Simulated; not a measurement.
# Cu2Al2O4, r2SCAN: a self-consistent calculation at fixed positions

Program: an electronic-structure code (development build), plane waves with its own PAW datasets. The cell is strained, with displaced atoms. It was generated, and needn't be a real material.

## Input

Lengths are in Å, energies in eV and positions fractional. Keys for the starting density, mixing and convergence are left out.

```yaml
crystal:
  lattice:
    - [2.848686, -0.049867, -0.079814]
    - [-1.467529, 2.44078, 0.047648]
    - [-0.319164, 0.035744, 11.694613]
  atoms:
    - { symbol: Cu, position: [0.356271, 0.653314, 0.251349] }
    - { symbol: Cu, position: [0.644135, 0.315839, 0.759933] }
    - { symbol: Al, position: [0.915684, 0.877069, 0.011374] }
    - { symbol: Al, position: [0.030081, 0.975367, 0.496888] }
    - { symbol: O, position: [0.302933, 0.687827, 0.079814] }
    - { symbol: O, position: [0.660815, 0.31278, 0.58819] }
    - { symbol: O, position: [0.39246, 0.670893, 0.421239] }
    - { symbol: O, position: [0.65599, 0.326665, 0.917951] }
kpoints:
  mp_grid: { grid: [7, 7, 2], shift: [0.0, 0.5, 0.0] }
magnetization:
  spin_polarized: false
scf:
  occupations: { method: fermi_dirac }
  lower_state_search: "off"
hamiltonian:
  pseudopotentials: { kind: paw }
  xc: r2scan
basis:
  ecutwfc: 500
```

## Result

- Free energy: -16623.5837 eV per cell, -2077.9480 eV per atom (its zero depends on the PAW datasets)
- Energy extrapolated to zero smearing: -16623.5737 eV per cell
- Valence electrons: 68
- k-points at the start of the run: 50
- Spin: not polarised

Electrons near each atom are the smooth valence density's integral over a sphere (radii in Å: Cu 1.40, Al 1.40, O 0.95). The spheres may overlap, only waves up to 11 Å⁻¹ are summed, and the values aren't ionic charges.

| Atom | Electrons |
|---|---|
| Cu 1 | 18.52 |
| Cu 2 | 18.69 |
| Al 3 | 4.85 |
| Al 4 | 4.23 |
| O 5 | 5.98 |
| O 6 | 5.85 |
| O 7 | 5.92 |
| O 8 | 5.89 |

Long-wave Fourier components of the smooth valence density, as the integral over the cell of the density times exp(-iG·r), in electrons:

| h k l | d, Å | Re | Im |
|---|---|---|---|
| 0 0 1 | 11.681 | 1.08 | 0.17 |
| 0 0 2 | 5.840 | -19.6 | 2.04 |
| 0 0 3 | 3.894 | -2.09 | 0.13 |
| 0 0 4 | 2.920 | 20.8 | -3.73 |
| 1 -1 0 | 2.489 | -17.7 | 0.71 |
| 1 -1 -1 | 2.460 | -32.6 | 0.48 |
| 0 1 0 | 2.415 | -19.0 | -1.06 |
| 1 0 0 | 2.414 | -24.3 | 0.44 |
| 1 -1 1 | 2.410 | 28.0 | -4.85 |
| 1 0 -1 | 2.385 | 27.3 | -0.23 |
| 0 1 1 | 2.367 | 28.6 | 1.55 |
| 0 1 -1 | 2.362 | -29.2 | -2.61 |
| 1 0 1 | 2.343 | -25.0 | -0.31 |
| 0 0 5 | 2.336 | 3.66 | -1.78 |

This state isn't known to be the ground state.
